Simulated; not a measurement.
# Zn2Sb2Ba2, r2SCAN: a self-consistent calculation at fixed positions

Program: an electronic-structure code (development build), plane waves with its own PAW datasets. The cell is a known structure type with other elements put in, at an estimated volume. It was generated, and needn't be a real material.

## Input

Lengths are in Å, energies in eV and positions fractional. Keys for the starting density, mixing and convergence are left out.

```yaml
crystal:
  lattice:
    - [2.379772, 4.121881, 0.0]
    - [-2.379772, 4.121881, 0.0]
    - [0.0, 0.0, 9.030046]
  atoms:
    - { symbol: Zn, position: [0.0, 0.0, 0.0] }
    - { symbol: Zn, position: [0.0, 0.0, 0.5] }
    - { symbol: Sb, position: [0.3333, 0.3334, 0.75] }
    - { symbol: Sb, position: [0.6666, 0.6667, 0.25] }
    - { symbol: Ba, position: [0.3333, 0.3334, 0.25] }
    - { symbol: Ba, position: [0.6666, 0.6667, 0.75] }
kpoints:
  mp_grid: { grid: [5, 5, 2], shift: [0.0, 0.0, 0.5] }
magnetization:
  spin_polarized: false
scf:
  occupations: { method: fermi_dirac }
  lower_state_search: "off"
hamiltonian:
  pseudopotentials: { kind: paw }
  xc: r2scan
basis:
  ecutwfc: 500
```

## Result

- Free energy: -31574.6274 eV per cell, -5262.4379 eV per atom (its zero depends on the PAW datasets)
- Energy extrapolated to zero smearing: -31574.5757 eV per cell
- Valence electrons: 74
- k-points at the start of the run: 9
- Spin: not polarised

Electrons near each atom are the smooth valence density's integral over a sphere (radii in Å: Zn 1.40, Sb 1.40, Ba 1.40). The spheres may overlap, only waves up to 11 Å⁻¹ are summed, and the values aren't ionic charges.

| Atom | Electrons |
|---|---|
| Zn 1 | 10.91 |
| Zn 2 | 10.91 |
| Sb 3 | 13.42 |
| Sb 4 | 13.42 |
| Ba 5 | 7.69 |
| Ba 6 | 7.69 |

Long-wave Fourier components of the smooth valence density, as its integral over the cell times exp(-iG·r), in electrons:

| h k l | d, Å | Re | Im |
|---|---|---|---|
| 0 0 2 | 4.515 | -15.4 | 0.00 |
| 1 0 0 | 4.122 | 3.04 | -0.01 |
| 0 1 0 | 4.122 | 3.04 | 0.01 |
| 1 1 0 | 4.122 | 3.05 | 0.00 |
| 1 0 1 | 3.750 | 9.92 | 0.00 |
| 1 0 -1 | 3.750 | -9.92 | 0.00 |
| 0 1 1 | 3.750 | 9.92 | 0.00 |
| 0 1 -1 | 3.750 | -9.92 | 0.00 |
| 1 1 1 | 3.750 | -9.92 | 0.00 |
| 1 1 -1 | 3.750 | 9.92 | 0.00 |
| 0 1 2 | 3.044 | 29.5 | 0.00 |
| 0 1 -2 | 3.044 | 29.5 | 0.00 |
| 1 0 2 | 3.044 | 29.5 | 0.00 |
| 1 0 -2 | 3.044 | 29.5 | 0.00 |

This state isn't known to be the ground state.
